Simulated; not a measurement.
# Au4Ho, a composed functional +U: a self-consistent calculation at fixed positions

Program: an electronic-structure code (development build), plane waves with its own PAW datasets. The cell is strained, with displaced atoms. It was generated, and needn't be a real material.

## Input

Lengths are in Å, energies in eV and positions fractional. Keys for the starting density, mixing and convergence are left out.

```yaml
crystal:
  lattice:
    - [0.046793, -0.009977, 4.065075]
    - [3.369741, -3.361958, 2.077784]
    - [3.394196, 3.433206, -2.003195]
  atoms:
    - { symbol: Au, position: [0.407543, 0.784093, 0.608623] }
    - { symbol: Au, position: [0.193157, 0.397947, 0.79657] }
    - { symbol: Au, position: [0.597264, 0.201297, 0.402371] }
    - { symbol: Au, position: [0.794972, 0.607706, 0.199538] }
    - { symbol: Ho, position: [0.013053, 0.995697, 0.994475] }
kpoints:
  mp_grid: { grid: [5, 4, 4], shift: [0.5, 0.5, 0.5] }
magnetization:
  spin_polarized: false
scf:
  occupations: { method: cold, width: 0.0724 }
hamiltonian:
  pseudopotentials: { kind: paw }
  xc: { exchange: r2scan, correlation: pbe }
  hubbard:
    projectors: all-electron-ortho-atomic
    sites: [{ species: Au, l: d, u_eff: 1.92 }]
basis:
  ecutwfc: 500
```

## Result

- Free energy: -63974.3332 eV per cell, -12794.8666 eV per atom (its zero depends on the PAW datasets)
- Energy extrapolated to zero smearing: -63974.3191 eV per cell
- Valence electrons: 97
- k-points at the start of the run: 40
- Spin: not polarised

Electrons near each atom are the smooth valence density's integral over a sphere (radii in Å: Au 1.40, Ho 1.40). The spheres may overlap, only waves up to 11 Å⁻¹ are summed, and the values aren't ionic charges.

| Atom | Electrons |
|---|---|
| Au 1 | 17.94 |
| Au 2 | 17.94 |
| Au 3 | 17.91 |
| Au 4 | 17.93 |
| Ho 5 | 18.98 |

Eigenvalues of the Hubbard occupation matrices (for one spin):

- Au 1 5d: 0.97 0.97 0.97 0.97 0.98
- Au 2 5d: 0.97 0.97 0.97 0.97 0.98
- Au 3 5d: 0.97 0.97 0.97 0.97 0.98
- Au 4 5d: 0.97 0.97 0.97 0.97 0.98

Long-wave Fourier components of the smooth valence density, as its integral over the cell times exp(-iG·r), in electrons:

| h k l | d, Å | Re | Im |
|---|---|---|---|
| 0 0 1 | 4.840 | 1.68 | 1.57 |
| 0 1 0 | 4.739 | 0.54 | 1.26 |
| 1 1 0 | 3.519 | 1.54 | -0.98 |
| 1 1 -1 | 3.494 | 0.24 | -2.72 |
| 1 0 0 | 3.479 | 1.16 | -0.58 |
| 1 0 -1 | 3.449 | 1.73 | -2.10 |
| 0 1 -1 | 3.392 | 3.02 | 1.32 |
| 0 1 1 | 3.381 | 3.05 | 0.63 |
| 1 1 1 | 2.462 | 2.57 | -0.73 |
| 1 0 1 | 2.450 | 49.5 | -0.54 |
| 1 2 0 | 2.440 | 49.2 | 1.16 |
| 1 1 -2 | 2.437 | 49.0 | 0.37 |
| 1 2 -1 | 2.434 | 4.30 | -2.37 |
| 0 0 2 | 2.420 | 1.13 | 0.07 |

This state isn't known to be the ground state.
